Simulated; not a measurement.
# I5AuSi2, r2SCAN50: a self-consistent calculation at fixed positions

Program: an electronic-structure code (development build), plane waves with its own PAW datasets. The cell is a crystal's, with a point defect. It was generated, and needn't be a real material.

## Input

Lengths are in Å, energies in eV and positions fractional. Keys for the starting density, mixing and convergence are left out.

```yaml
crystal:
  lattice:
    - [6.772435, 0.023342, 0.027854]
    - [-3.366003, 5.95602, -0.052149]
    - [-3.350609, 1.931813, 7.126694]
  atoms:
    - { symbol: I, position: [0.409881, 0.270021, 0.244162] }
    - { symbol: I, position: [0.728402, 0.912548, 0.253739] }
    - { symbol: I, position: [0.070268, 0.624161, 0.258581] }
    - { symbol: Au, position: [0.640232, 0.804906, 0.73591] }
    - { symbol: I, position: [0.293174, 0.119594, 0.728206] }
    - { symbol: I, position: [0.891345, 0.376578, 0.726395] }
    - { symbol: Si, position: [0.036568, 0.914171, 0.177612] }
    - { symbol: Si, position: [0.940105, 0.080032, 0.809684] }
kpoints:
  mp_grid: { grid: [2, 2, 2], shift: [0, 0, 0] }
magnetization:
  spin_polarized: false
scf:
  occupations: { method: methfessel_paxton, width: 0.0749 }
hamiltonian:
  pseudopotentials: { kind: paw }
  xc: r2scan50
total_charge: 1
basis:
  ecutwfc: 500
```

## Result

The hybrid ran on the mesh above. Its free energy and density were then corrected to a 3×3×3 mesh, by adding the change that an r2SCAN run showed between the two meshes.

- Free energy: -52077.0067 eV per cell, -6509.6258 eV per atom (its zero depends on the PAW datasets)
- Valence electrons: 111
- k-points at the start of the run: 8
- Spin: not polarised

Electrons near each atom are the smooth valence density's integral over a sphere (radii in Å: I 1.40, Au 1.40, Si 1.40). The spheres may overlap, only waves up to 11 Å⁻¹ are summed, and the values aren't ionic charges.

| Atom | Electrons |
|---|---|
| I 1 | 15.06 |
| I 2 | 15.10 |
| I 3 | 15.49 |
| Au 4 | 17.93 |
| I 5 | 15.04 |
| I 6 | 15.39 |
| Si 7 | 4.27 |
| Si 8 | 4.53 |

Long-wave Fourier components of the smooth valence density, as its integral over the cell times exp(-iG·r), in electrons:

| h k l | d, Å | Re | Im |
|---|---|---|---|
| 0 0 1 | 7.153 | -3.90 | 1.77 |
| 0 1 0 | 5.768 | 11.0 | -1.18 |
| 1 0 0 | 5.697 | 0.83 | 8.64 |
| 1 -1 -1 | 5.645 | 11.7 | 0.62 |
| 0 1 1 | 5.187 | 11.0 | 6.01 |
| 1 -1 0 | 5.181 | 5.57 | 0.17 |
| 1 0 -1 | 5.173 | 9.12 | 1.19 |
| 0 1 -1 | 4.015 | -7.08 | -4.72 |
| 1 0 1 | 3.973 | -7.45 | -2.43 |
| 1 -1 -2 | 3.934 | -0.64 | 0.42 |
| 0 0 2 | 3.576 | -71.7 | -7.98 |
| 1 -1 1 | 3.487 | -4.66 | -0.60 |
| 1 0 -2 | 3.471 | 1.85 | -8.09 |
| 0 1 2 | 3.463 | -9.81 | -0.80 |

This state isn't known to be the ground state.
